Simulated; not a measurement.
# Si, PBE: a self-consistent calculation at fixed positions

Program: an electronic-structure code (development build), plane waves with its own PAW datasets. The system is an isolated atom, molecule or cluster in a periodic box.

## Input

Lengths are in Å, energies in eV and positions fractional. Keys for the starting density, mixing and convergence are left out.

```yaml
crystal:
  lattice:
    - [8.6529, 0.0, 0.0]
    - [0.0, 10.546413, 0.0]
    - [0.0, 0.0, 9.706561]
  atoms:
    - { symbol: Si, position: [0.344747, 0.307143, 0.962639] }
kpoints:
  mp_grid: { grid: [1, 1, 1], shift: [0.0, 0.0, 0.0] }
magnetization:
  spin_polarized: false
scf:
  occupations: { method: fermi_dirac, width: 0.0243 }
  lower_state_search: "off"
hamiltonian:
  pseudopotentials: { kind: paw }
  xc: pbe
basis:
  ecutwfc: 420
```

## Result

- Free energy: -630.4834 eV per cell, -630.4834 eV per atom (its zero depends on the PAW datasets)
- Energy extrapolated to zero smearing: -630.4370 eV per cell
- Valence electrons: 4
- k-points at the start of the run: 1
- Spin: not polarised

Electrons near each atom are the smooth valence density's integral over a sphere (radii in Å: Si 1.40). The spheres may overlap, only waves up to 11 Å⁻¹ are summed, and the values aren't ionic charges.

| Atom | Electrons |
|---|---|
| Si 1 | 2.54 |

Long-wave Fourier components of the smooth valence density, as its integral over the cell times exp(-iG·r), in electrons:

| h k l | d, Å | Re | Im |
|---|---|---|---|
| 0 1 0 | 10.546 | -1.24 | -3.32 |
| 0 0 1 | 9.707 | 3.37 | 0.81 |
| 1 0 0 | 8.653 | -1.88 | -2.77 |
| 0 1 1 | 7.142 | -0.38 | -3.05 |
| 0 1 -1 | 7.142 | -1.72 | -2.55 |
| 1 1 0 | 6.689 | -1.72 | 2.43 |
| 1 -1 0 | 6.689 | 2.89 | -0.70 |
| 1 0 1 | 6.459 | -1.03 | -2.72 |
| 1 0 -1 | 6.459 | -2.15 | -1.96 |
| 1 1 1 | 5.508 | -1.95 | 1.71 |
| 1 1 -1 | 5.508 | -0.97 | 2.41 |
| 1 -1 1 | 5.508 | 2.59 | 0.00 |
| 1 -1 -1 | 5.508 | 2.31 | -1.18 |
| 0 2 0 | 5.273 | -1.87 | 1.64 |

This state isn't known to be the ground state.
